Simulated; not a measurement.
# Pt4As8, PBE: a self-consistent calculation at fixed positions

Program: an electronic-structure code (development build), plane waves with its own PAW datasets. The cell is strained, with displaced atoms. It was generated, and needn't be a real material.

## Input

Lengths are in Å, energies in eV and positions fractional. Keys for the starting density, mixing and convergence are left out.

```yaml
crystal:
  lattice:
    - [6.115505, 0.03879, 0.068015]
    - [0.03879, 5.920342, -0.013624]
    - [0.068015, -0.013624, 6.073856]
  atoms:
    - { symbol: Pt, position: [0.996753, 0.986736, 0.99457] }
    - { symbol: Pt, position: [0.519204, 0.033911, 0.512017] }
    - { symbol: Pt, position: [0.489118, 0.506708, 0.027584] }
    - { symbol: Pt, position: [0.000335, 0.510978, 0.492661] }
    - { symbol: As, position: [0.367817, 0.376966, 0.368886] }
    - { symbol: As, position: [0.114797, 0.613963, 0.876355] }
    - { symbol: As, position: [0.891851, 0.105006, 0.615303] }
    - { symbol: As, position: [0.613312, 0.85259, 0.122349] }
    - { symbol: As, position: [0.593472, 0.617089, 0.608533] }
    - { symbol: As, position: [0.897839, 0.369339, 0.09977] }
    - { symbol: As, position: [0.12458, 0.872774, 0.378522] }
    - { symbol: As, position: [0.372961, 0.10193, 0.903321] }
kpoints:
  mp_grid: { grid: [3, 3, 3], shift: [0.5, 0.5, 0.5] }
magnetization:
  spin_polarized: false
scf:
  occupations: { method: fermi_dirac }
  lower_state_search: "off"
hamiltonian:
  pseudopotentials: { kind: paw }
  xc: pbe
basis:
  ecutwfc: 420
```

## Result

- Free energy: -88945.6513 eV per cell, -7412.1376 eV per atom (its zero depends on the PAW datasets)
- Energy extrapolated to zero smearing: -88945.6317 eV per cell
- Valence electrons: 192
- k-points at the start of the run: 14
- Spin: not polarised

Electrons near each atom are the smooth valence density's integral over a sphere (radii in Å: Pt 1.40, As 1.40). The spheres may overlap, only waves up to 11 Å⁻¹ are summed, and the values aren't ionic charges.

| Atom | Electrons |
|---|---|
| Pt 1 | 17.29 |
| Pt 2 | 17.16 |
| Pt 3 | 17.31 |
| Pt 4 | 17.18 |
| As 5 | 14.46 |
| As 6 | 14.30 |
| As 7 | 14.25 |
| As 8 | 14.32 |
| As 9 | 14.04 |
| As 10 | 14.21 |
| As 11 | 14.22 |
| As 12 | 14.17 |

Long-wave Fourier components of the smooth valence density, as its integral over the cell times exp(-iG·r), in electrons:

| h k l | d, Å | Re | Im |
|---|---|---|---|
| 1 0 0 | 6.114 | 1.16 | -4.00 |
| 0 0 1 | 6.073 | 1.59 | -3.61 |
| 0 1 0 | 5.920 | -0.41 | 2.42 |
| 1 0 1 | 4.358 | -0.70 | 1.13 |
| 1 1 0 | 4.281 | 0.80 | 3.67 |
| 1 0 -1 | 4.261 | 2.72 | -5.54 |
| 0 1 -1 | 4.249 | 0.05 | -2.68 |
| 0 1 1 | 4.229 | 0.10 | 6.55 |
| 1 -1 0 | 4.226 | 1.82 | 2.85 |
| 1 1 1 | 3.519 | 11.4 | -6.45 |
| 1 -1 1 | 3.500 | 13.8 | -2.85 |
| 1 1 -1 | 3.479 | 11.6 | -7.46 |
| 1 -1 -1 | 3.438 | 13.5 | 5.42 |
| 2 0 0 | 3.057 | 54.3 | -0.47 |

This state isn't known to be the ground state.
